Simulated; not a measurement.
# Fe4Pb6, r2SCAN: a self-consistent calculation at fixed positions

Program: an electronic-structure code (development build), plane waves with its own PAW datasets. The cell is a known structure type with other elements put in, at an estimated volume. It was generated, and needn't be a real material.

## Input

Lengths are in Å, energies in eV and positions fractional. Keys for the starting density, mixing and convergence are left out.

```yaml
crystal:
  lattice:
    - [6.76856311, 0.0, 0.0]
    - [-3.38428106, 5.86174828, 0.0]
    - [-3.38428106, 1.95391179, 6.14349254]
  atoms:
    - { symbol: Fe, position: [0.3552, 0.6448, 0.0656] }
    - { symbol: Fe, position: [0.1448, 0.8552, 0.4344] }
    - { symbol: Fe, position: [0.6448, 0.3552, 0.9344] }
    - { symbol: Fe, position: [0.8552, 0.1448, 0.5656] }
    - { symbol: Pb, position: [0.5608, 0.75, 0.75] }
    - { symbol: Pb, position: [0.25, 0.0608, 0.75] }
    - { symbol: Pb, position: [0.9392, 0.4392, 0.75] }
    - { symbol: Pb, position: [0.4392, 0.25, 0.25] }
    - { symbol: Pb, position: [0.75, 0.9392, 0.25] }
    - { symbol: Pb, position: [0.0608, 0.5608, 0.25] }
kpoints:
  mp_grid: { grid: [3, 3, 3], shift: [0.0, 0.0, 0.5] }
magnetization:
  spin_polarized: false
scf:
  occupations: { method: fermi_dirac, width: 0.0265 }
  lower_state_search: "off"
hamiltonian:
  pseudopotentials: { kind: paw }
  xc: r2scan
basis:
  ecutwfc: 500
```

## Result

- Free energy: -89457.5486 eV per cell, -8945.7549 eV per atom (its zero depends on the PAW datasets)
- Energy extrapolated to zero smearing: -89457.5186 eV per cell
- Valence electrons: 148
- k-points at the start of the run: 6
- Spin: not polarised

Electrons near each atom are the smooth valence density's integral over a sphere (radii in Å: Fe 1.40, Pb 1.40). The spheres may overlap, only waves up to 11 Å⁻¹ are summed, and the values aren't ionic charges.

| Atom | Electrons |
|---|---|
| Fe 1 | 15.59 |
| Fe 2 | 15.59 |
| Fe 3 | 15.59 |
| Fe 4 | 15.59 |
| Pb 5 | 12.08 |
| Pb 6 | 12.08 |
| Pb 7 | 12.08 |
| Pb 8 | 12.08 |
| Pb 9 | 12.08 |
| Pb 10 | 12.08 |

Long-wave Fourier components of the smooth valence density, as its integral over the cell times exp(-iG·r), in electrons:

| h k l | d, Å | Re | Im |
|---|---|---|---|
| 0 1 1 | 4.946 | -19.2 | 0.00 |
| 1 0 -1 | 4.946 | -19.2 | 0.00 |
| 1 -1 0 | 4.946 | -19.2 | 0.00 |
| 1 -1 -2 | 3.623 | -40.0 | 0.00 |
| 0 1 -1 | 3.623 | -40.0 | 0.00 |
| 1 0 1 | 3.623 | -40.0 | 0.00 |
| 1 -2 -1 | 3.384 | 24.4 | 0.00 |
| 1 1 0 | 3.384 | 24.4 | 0.00 |
| 2 -1 -1 | 3.384 | 24.4 | 0.00 |
| 0 0 2 | 3.072 | -14.7 | 0.00 |
| 1 -2 0 | 2.964 | 37.5 | 0.00 |
| 1 -2 -2 | 2.964 | -37.5 | 0.00 |
| 1 1 1 | 2.964 | 37.5 | 0.00 |
| 1 1 -1 | 2.964 | -37.5 | 0.00 |

This state isn't known to be the ground state.
